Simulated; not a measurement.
# Te6Be3, a composed functional: a self-consistent calculation at fixed positions

Program: an electronic-structure code (development build), plane waves with its own PAW datasets. The cell is a known structure type with other elements put in, at an estimated volume. It was generated, and needn't be a real material.

## Input

Lengths are in Å, energies in eV and positions fractional. Keys for the starting density, mixing and convergence are left out.

```yaml
crystal:
  lattice:
    - [3.258603, 5.64406, 0.0]
    - [-3.258603, 5.64406, 0.0]
    - [0.0, 0.0, 7.133996]
  atoms:
    - { symbol: Te, position: [0.4164, 0.8507, 0.21312] }
    - { symbol: Te, position: [0.7329, 0.4164, 0.54645] }
    - { symbol: Te, position: [0.8507, 0.7329, 0.87979] }
    - { symbol: Te, position: [0.2671, 0.1493, 0.78688] }
    - { symbol: Te, position: [0.1493, 0.5836, 0.45355] }
    - { symbol: Te, position: [0.5836, 0.2671, 0.12021] }
    - { symbol: Be, position: [0.47, 0.53, 0.3333] }
    - { symbol: Be, position: [0.0, 0.47, 0.66663] }
    - { symbol: Be, position: [0.53, 0.0, 0.99997] }
kpoints:
  mp_grid: { grid: [3, 3, 3], shift: [0.0, 0.0, 0.5] }
magnetization:
  spin_polarized: false
scf:
  occupations: { method: gaussian, width: 0.1697 }
  lower_state_search: "off"
hamiltonian:
  pseudopotentials: { kind: paw }
  xc: { exchange: r2scan, correlation: pbe }
basis:
  ecutwfc: 500
```

## Result

- Free energy: -42239.7105 eV per cell, -4693.3012 eV per atom (its zero depends on the PAW datasets)
- Energy extrapolated to zero smearing: -42239.6633 eV per cell
- Valence electrons: 102
- k-points at the start of the run: 8
- Spin: not polarised

Electrons near each atom are the smooth valence density's integral over a sphere (radii in Å: Te 1.40, Be 1.31). The spheres may overlap, only waves up to 11 Å⁻¹ are summed, and the values aren't ionic charges.

| Atom | Electrons |
|---|---|
| Te 1 | 14.26 |
| Te 2 | 14.26 |
| Te 3 | 14.26 |
| Te 4 | 14.26 |
| Te 5 | 14.26 |
| Te 6 | 14.26 |
| Be 7 | 3.15 |
| Be 8 | 3.15 |
| Be 9 | 3.15 |

Long-wave Fourier components of the smooth valence density, as its integral over the cell times exp(-iG·r), in electrons:

| h k l | d, Å | Re | Im |
|---|---|---|---|
| 0 1 0 | 5.644 | -11.6 | 0.00 |
| 1 0 0 | 5.644 | -11.6 | 0.00 |
| 1 1 0 | 5.644 | -11.6 | 0.00 |
| 0 1 1 | 4.426 | 30.2 | 0.00 |
| 0 1 -1 | 4.426 | 17.4 | 0.00 |
| 1 0 1 | 4.426 | -15.1 | 26.2 |
| 1 0 -1 | 4.426 | -8.71 | -15.1 |
| 1 1 1 | 4.426 | -8.71 | -15.1 |
| 1 1 -1 | 4.426 | -15.1 | 26.2 |
| 1 2 0 | 3.259 | -12.5 | -23.3 |
| 1 -1 0 | 3.259 | -12.5 | -23.3 |
| 2 1 0 | 3.259 | -12.5 | 23.3 |
| 0 1 2 | 3.015 | -39.7 | 0.00 |
| 0 1 -2 | 3.015 | -5.04 | 0.00 |

This state isn't known to be the ground state.
